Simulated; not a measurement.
# Te4Au2I2, PBE: a self-consistent calculation at fixed positions

Program: an electronic-structure code (development build), plane waves with its own PAW datasets. The cell is strained, with displaced atoms. It was generated, and needn't be a real material.

## Input

Lengths are in Å, energies in eV and positions fractional. Keys for the starting density, mixing and convergence are left out.

```yaml
crystal:
  lattice:
    - [4.026231, -0.016694, -0.03397]
    - [-0.051772, 12.469556, -0.014311]
    - [-0.039707, -0.005394, 4.711199]
  atoms:
    - { symbol: Te, position: [0.502803, 0.079266, 0.2012] }
    - { symbol: Te, position: [0.498902, 0.417836, 0.198191] }
    - { symbol: Te, position: [0.497929, 0.919236, 0.806417] }
    - { symbol: Te, position: [0.490834, 0.579803, 0.792632] }
    - { symbol: Au, position: [0.986766, 0.999658, 0.503331] }
    - { symbol: Au, position: [0.997203, 0.496481, 0.505057] }
    - { symbol: I, position: [0.999176, 0.243532, 0.728302] }
    - { symbol: I, position: [0.997641, 0.750091, 0.274149] }
kpoints:
  mp_grid: { grid: [5, 2, 4], shift: [0.5, 0.5, 0.5] }
magnetization:
  spin_polarized: false
scf:
  occupations: { method: fermi_dirac }
  lower_state_search: "off"
hamiltonian:
  pseudopotentials: { kind: paw }
  xc: pbe
basis:
  ecutwfc: 420
```

## Result

- Free energy: -69244.7419 eV per cell, -8655.5927 eV per atom (its zero depends on the PAW datasets)
- Energy extrapolated to zero smearing: -69244.7293 eV per cell
- Valence electrons: 136
- k-points at the start of the run: 20
- Spin: not polarised

Electrons near each atom are the smooth valence density's integral over a sphere (radii in Å: Te 1.40, Au 1.40, I 1.40). The spheres may overlap, only waves up to 11 Å⁻¹ are summed, and the values aren't ionic charges.

| Atom | Electrons |
|---|---|
| Te 1 | 14.09 |
| Te 2 | 14.07 |
| Te 3 | 14.08 |
| Te 4 | 14.08 |
| Au 5 | 17.99 |
| Au 6 | 18.00 |
| I 7 | 15.06 |
| I 8 | 15.05 |

Long-wave Fourier components of the smooth valence density, as its integral over the cell times exp(-iG·r), in electrons:

| h k l | d, Å | Re | Im |
|---|---|---|---|
| 0 1 0 | 12.469 | 0.78 | -0.42 |
| 0 2 0 | 6.235 | 33.0 | -0.02 |
| 0 0 1 | 4.711 | -19.3 | 0.85 |
| 0 1 -1 | 4.410 | -3.13 | 0.14 |
| 0 1 1 | 4.403 | 4.37 | -0.09 |
| 0 3 0 | 4.156 | -1.11 | -0.97 |
| 1 0 0 | 4.026 | 7.69 | 1.01 |
| 1 -1 0 | 3.840 | 0.06 | 1.80 |
| 1 1 0 | 3.822 | 0.69 | 1.39 |
| 0 2 -1 | 3.763 | -18.2 | -0.36 |
| 0 2 1 | 3.754 | -15.6 | 1.33 |
| 1 -2 0 | 3.395 | -18.2 | 1.30 |
| 1 2 0 | 3.369 | -18.4 | 0.20 |
| 0 3 -1 | 3.120 | 57.5 | 2.85 |

This state isn't known to be the ground state.
